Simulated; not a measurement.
# PdLi2O2, r2SCAN with spin-orbit coupling: a self-consistent calculation at fixed positions

Program: an electronic-structure code (development build), plane waves with its own PAW datasets. The cell matches entry 1528454 of the Crystallography Open Database, at 1.008 times its volume per atom.

## Input

Lengths are in Å, energies in eV and positions fractional. Keys for the starting density, mixing and convergence are left out.

```yaml
crystal:
  lattice:
    - [0.0, 2.982954, 0.0]
    - [3.749999, 0.0, 0.0]
    - [1.875, 1.491477, -4.689504]
  atoms:
    - { symbol: Pd, position: [0.0, 0.0, 0.0], spin: 1, spin_axis: [0.35605, 0.28322, -0.89051] }
    - { symbol: Li, position: [0.265, 0.265, 0.47] }
    - { symbol: Li, position: [0.735, 0.735, 0.53] }
    - { symbol: O, position: [0.643, 0.143, 0.714] }
    - { symbol: O, position: [0.357, 0.857, 0.286] }
kpoints:
  mp_grid: { grid: [6, 5, 4], shift: [0.0, 0.5, 0.0] }
magnetization:
  noncollinear: true
  spin_orbit: true
scf:
  occupations: { method: fermi_dirac }
hamiltonian:
  pseudopotentials: { kind: paw_fr }
  xc: r2scan
basis:
  ecutwfc: 500
```

## Result

- Free energy: -8527.7638 eV per cell, -1705.5528 eV per atom (its zero depends on the PAW datasets)
- Energy extrapolated to zero smearing: -8527.7638 eV per cell
- Valence electrons: 36
- k-points at the start of the run: 62
- Spin: spinor wavefunctions, with every site's spin moment under 0.01 μB

Electrons near each atom are the smooth valence density's integral over a sphere (radii in Å: Pd 1.40, Li 1.40, O 0.95). The spheres may overlap, only waves up to 11 Å⁻¹ are summed, and the values aren't ionic charges.

| Atom | Electrons |
|---|---|
| Pd 1 | 17.71 |
| Li 2 | 3.88 |
| Li 3 | 3.88 |
| O 4 | 5.76 |
| O 5 | 5.76 |

Long-wave Fourier components of the smooth valence density, as its integral over the cell times exp(-iG·r), in electrons:

| h k l | d, Å | Re | Im |
|---|---|---|---|
| 0 0 1 | 4.689 | 7.80 | 0.00 |
| 0 1 1 | 3.482 | 18.4 | 0.00 |
| 0 1 0 | 3.482 | 18.4 | 0.00 |
| 1 0 0 | 2.843 | 5.42 | 0.00 |
| 1 0 1 | 2.843 | 5.42 | 0.00 |
| 0 1 2 | 2.401 | 3.41 | 0.00 |
| 0 1 -1 | 2.401 | 3.41 | 0.00 |
| 0 0 2 | 2.345 | 5.78 | 0.00 |
| 1 1 1 | 2.334 | 5.09 | 0.00 |
| 1 -1 0 | 2.334 | 5.09 | 0.00 |
| 1 0 2 | 2.158 | 15.4 | 0.00 |
| 1 0 -1 | 2.158 | 15.4 | 0.00 |
| 1 1 2 | 2.090 | 6.41 | 0.00 |
| 1 -1 -1 | 2.090 | 6.41 | 0.00 |

This state isn't known to be the ground state.
